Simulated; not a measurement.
# BiAgCs2Cl6, LDA: a self-consistent calculation at fixed positions

Program: an electronic-structure code (development build), plane waves with its own PAW datasets. The cell is a known structure type with other elements put in, at an estimated volume. It was generated, and needn't be a real material.

## Input

Lengths are in Å, energies in eV and positions fractional. Keys for the starting density, mixing and convergence are left out.

```yaml
crystal:
  lattice:
    - [0.0, 5.385013, 5.385013]
    - [5.385013, 0.0, 5.385013]
    - [5.385013, 5.385013, 0.0]
  atoms:
    - { symbol: Bi, position: [0.0, 0.0, 0.0] }
    - { symbol: Ag, position: [0.5, 0.5, 0.5] }
    - { symbol: Cs, position: [0.25, 0.25, 0.25] }
    - { symbol: Cs, position: [0.75, 0.75, 0.75] }
    - { symbol: Cl, position: [0.25055, 0.74945, 0.25055] }
    - { symbol: Cl, position: [0.25055, 0.74945, 0.74945] }
    - { symbol: Cl, position: [0.74945, 0.25055, 0.74945] }
    - { symbol: Cl, position: [0.74945, 0.25055, 0.25055] }
    - { symbol: Cl, position: [0.25055, 0.25055, 0.74945] }
    - { symbol: Cl, position: [0.74945, 0.74945, 0.25055] }
kpoints:
  mp_grid: { grid: [3, 3, 3], shift: [0.0, 0.0, 0.0] }
magnetization:
  spin_polarized: false
scf:
  occupations: { method: fermi_dirac, width: 0.0444 }
  lower_state_search: "off"
hamiltonian:
  pseudopotentials: { kind: paw }
  xc: lda
basis:
  ecutwfc: 420
```

## Result

- Free energy: -36831.3589 eV per cell, -3683.1359 eV per atom (its zero depends on the PAW datasets)
- Energy extrapolated to zero smearing: -36831.3589 eV per cell
- Valence electrons: 94
- k-points at the start of the run: 4
- Spin: not polarised

Electrons near each atom are the smooth valence density's integral over a sphere (radii in Å: Bi 1.40, Ag 1.40, Cs 1.40, Cl 1.28). The spheres may overlap, only waves up to 11 Å⁻¹ are summed, and the values aren't ionic charges.

| Atom | Electrons |
|---|---|
| Bi 1 | 12.62 |
| Ag 2 | 17.90 |
| Cs 3 | 6.65 |
| Cs 4 | 6.65 |
| Cl 5 | 6.17 |
| Cl 6 | 6.17 |
| Cl 7 | 6.17 |
| Cl 8 | 6.17 |
| Cl 9 | 6.17 |
| Cl 10 | 6.17 |

Long-wave Fourier components of the smooth valence density, as its integral over the cell times exp(-iG·r), in electrons:

| h k l | d, Å | Re | Im |
|---|---|---|---|
| 0 0 1 | 6.218 | -4.77 | 0.00 |
| 0 1 0 | 6.218 | -4.77 | 0.00 |
| 1 0 0 | 6.218 | -4.77 | 0.00 |
| 1 1 1 | 6.218 | -4.77 | 0.00 |
| 0 1 1 | 5.385 | 27.4 | 0.00 |
| 1 0 1 | 5.385 | 27.4 | 0.00 |
| 1 1 0 | 5.385 | 27.4 | 0.00 |
| 0 1 -1 | 3.808 | 23.6 | 0.00 |
| 1 0 -1 | 3.808 | 23.6 | 0.00 |
| 1 1 2 | 3.808 | 23.6 | 0.00 |
| 1 2 1 | 3.808 | 23.6 | 0.00 |
| 1 -1 0 | 3.808 | 23.6 | 0.00 |
| 2 1 1 | 3.808 | 23.6 | 0.00 |
| 0 1 2 | 3.247 | -4.85 | 0.00 |

This state isn't known to be the ground state.
